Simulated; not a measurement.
# Cr2As2, PBE +U: a self-consistent calculation at fixed positions

Program: an electronic-structure code (development build), plane waves with its own PAW datasets. The cell is a known structure type with other elements put in, at an estimated volume. It was generated, and needn't be a real material.

## Input

Lengths are in Å, energies in eV and positions fractional. Keys for the starting density, mixing and convergence are left out.

```yaml
crystal:
  lattice:
    - [2.57430046, 2.57430046, 0.0]
    - [-2.57430046, 2.57430046, 0.0]
    - [0.0, 0.0, 5.14860092]
  atoms:
    - { symbol: Cr, position: [0.0, 0.0, 0.0], spin: 3.0 }
    - { symbol: Cr, position: [0.5, 0.5, 0.5], spin: 3.0 }
    - { symbol: As, position: [0.0, 0.0, 0.5] }
    - { symbol: As, position: [0.5, 0.5, 0.0] }
kpoints:
  mp_grid: { grid: [5, 5, 4], shift: [0.5, 0.5, 0.5] }
magnetization:
  spin_polarized: true
scf:
  occupations: { method: fermi_dirac }
hamiltonian:
  pseudopotentials: { kind: paw }
  xc: pbe
  hubbard:
    projectors: all-electron-ortho-atomic
    sites: [{ species: Cr, l: d, u_eff: 1.9 }]
basis:
  ecutwfc: 420
```

## Result

- Free energy: -16465.4806 eV per cell, -4116.3702 eV per atom (its zero depends on the PAW datasets)
- Energy extrapolated to zero smearing: -16465.4497 eV per cell
- Valence electrons: 58
- k-points at the start of the run: 12
- Spin: collinear
- Total spin moment of the cell: about 6.2 μB

Electrons near each atom are the smooth valence density's integral over a sphere (radii in Å: Cr 1.40, As 1.40). The spheres may overlap, only waves up to 11 Å⁻¹ are summed, and the values aren't ionic charges. The spin moments are the program's own, from other spheres that don't overlap.

| Atom | Electrons | Spin moment, μB |
|---|---|---|
| Cr 1 | 13.27 | 3.13 |
| Cr 2 | 13.27 | 3.13 |
| As 3 | 14.28 | -0.26 |
| As 4 | 14.28 | -0.26 |

Long-wave Fourier components of the smooth valence density, as the integral over the cell of the density times exp(-iG·r), in electrons:

| h k l | d, Å | Re | Im |
|---|---|---|---|
| 0 1 1 | 2.973 | -1.39 | 0.00 |
| 0 1 -1 | 2.973 | -1.39 | 0.00 |
| 1 0 1 | 2.973 | -1.39 | 0.00 |
| 1 0 -1 | 2.973 | -1.39 | 0.00 |
| 0 0 2 | 2.574 | 34.8 | 0.00 |
| 1 1 0 | 2.574 | 34.8 | 0.00 |
| 1 -1 0 | 2.574 | 34.8 | 0.00 |
| 0 2 0 | 1.820 | 24.8 | 0.00 |
| 1 1 2 | 1.820 | 24.9 | 0.00 |
| 1 1 -2 | 1.820 | 24.9 | 0.00 |
| 1 -1 2 | 1.820 | 24.9 | 0.00 |
| 1 -1 -2 | 1.820 | 24.9 | 0.00 |
| 2 0 0 | 1.820 | 24.8 | 0.00 |
| 0 1 3 | 1.552 | -0.98 | 0.00 |

This state isn't known to be the ground state.
